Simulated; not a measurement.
# BaVO3, r2SCAN0: a self-consistent calculation at fixed positions

Program: an electronic-structure code (development build), plane waves with its own PAW datasets. The cell is a known structure type with other elements put in, at an estimated volume. It was generated, and needn't be a real material.

## Input

Lengths are in Å, energies in eV and positions fractional. Keys for the starting density, mixing and convergence are left out.

```yaml
crystal:
  lattice:
    - [3.9387935, 0.0, 0.0]
    - [0.0, 3.9387935, 0.0]
    - [0.0, 0.0, 3.9387935]
  atoms:
    - { symbol: Ba, position: [0.5, 0.5, 0.5], spin: 0.0 }
    - { symbol: V, position: [0.0, 0.0, 0.0], spin: 2.0 }
    - { symbol: O, position: [0.5, 0.0, 0.0], spin: 0.0 }
    - { symbol: O, position: [0.0, 0.5, 0.0], spin: 0.0 }
    - { symbol: O, position: [0.0, 0.0, 0.5], spin: 0.0 }
kpoints:
  mp_grid: { grid: [5, 5, 5], shift: [0, 0, 0] }
magnetization:
  spin_polarized: true
scf:
  occupations: { method: gaussian, width: 0.0112 }
hamiltonian:
  pseudopotentials: { kind: paw }
  xc: r2scan0
basis:
  ecutwfc: 500
```

## Result

- Free energy: -10591.1442 eV per cell, -2118.2288 eV per atom (its zero depends on the PAW datasets)
- Energy extrapolated to zero smearing: -10591.1442 eV per cell
- Valence electrons: 41
- k-points at the start of the run: 10
- Spin: collinear
- Total spin moment of the cell: about 1.0 μB

Electrons near each atom are the smooth valence density's integral over a sphere (radii in Å: Ba 1.40, V 1.40, O 0.95). The spheres may overlap, only waves up to 11 Å⁻¹ are summed, and the values aren't ionic charges. The spin moments are the program's own, from other spheres that don't overlap.

| Atom | Electrons | Spin moment, μB |
|---|---|---|
| Ba 1 | 7.45 | 0.00 |
| V 2 | 12.91 | 0.85 |
| O 3 | 5.78 | -0.01 |
| O 4 | 5.78 | -0.01 |
| O 5 | 5.78 | -0.01 |

Long-wave Fourier components of the smooth valence density, as its integral over the cell times exp(-iG·r), in electrons:

| h k l | d, Å | Re | Im |
|---|---|---|---|
| 0 0 1 | 3.939 | 9.49 | 0.00 |
| 0 1 0 | 3.939 | 9.49 | 0.00 |
| 1 0 0 | 3.939 | 9.49 | 0.00 |
| 0 1 1 | 2.785 | 6.31 | 0.00 |
| 0 1 -1 | 2.785 | 6.21 | 0.00 |
| 1 0 1 | 2.785 | 6.21 | 0.00 |
| 1 0 -1 | 2.785 | 6.31 | 0.00 |
| 1 1 0 | 2.785 | 6.31 | 0.00 |
| 1 -1 0 | 2.785 | 6.21 | 0.00 |
| 1 1 1 | 2.274 | -6.02 | 0.00 |
| 1 1 -1 | 2.274 | -6.02 | 0.00 |
| 1 -1 1 | 2.274 | -6.12 | 0.00 |
| 1 -1 -1 | 2.274 | -6.02 | 0.00 |
| 0 0 2 | 1.969 | 15.3 | 0.00 |

This state isn't known to be the ground state. A hybrid can settle in a wrong state on a partly filled d or f shell, so these values are doubtful.
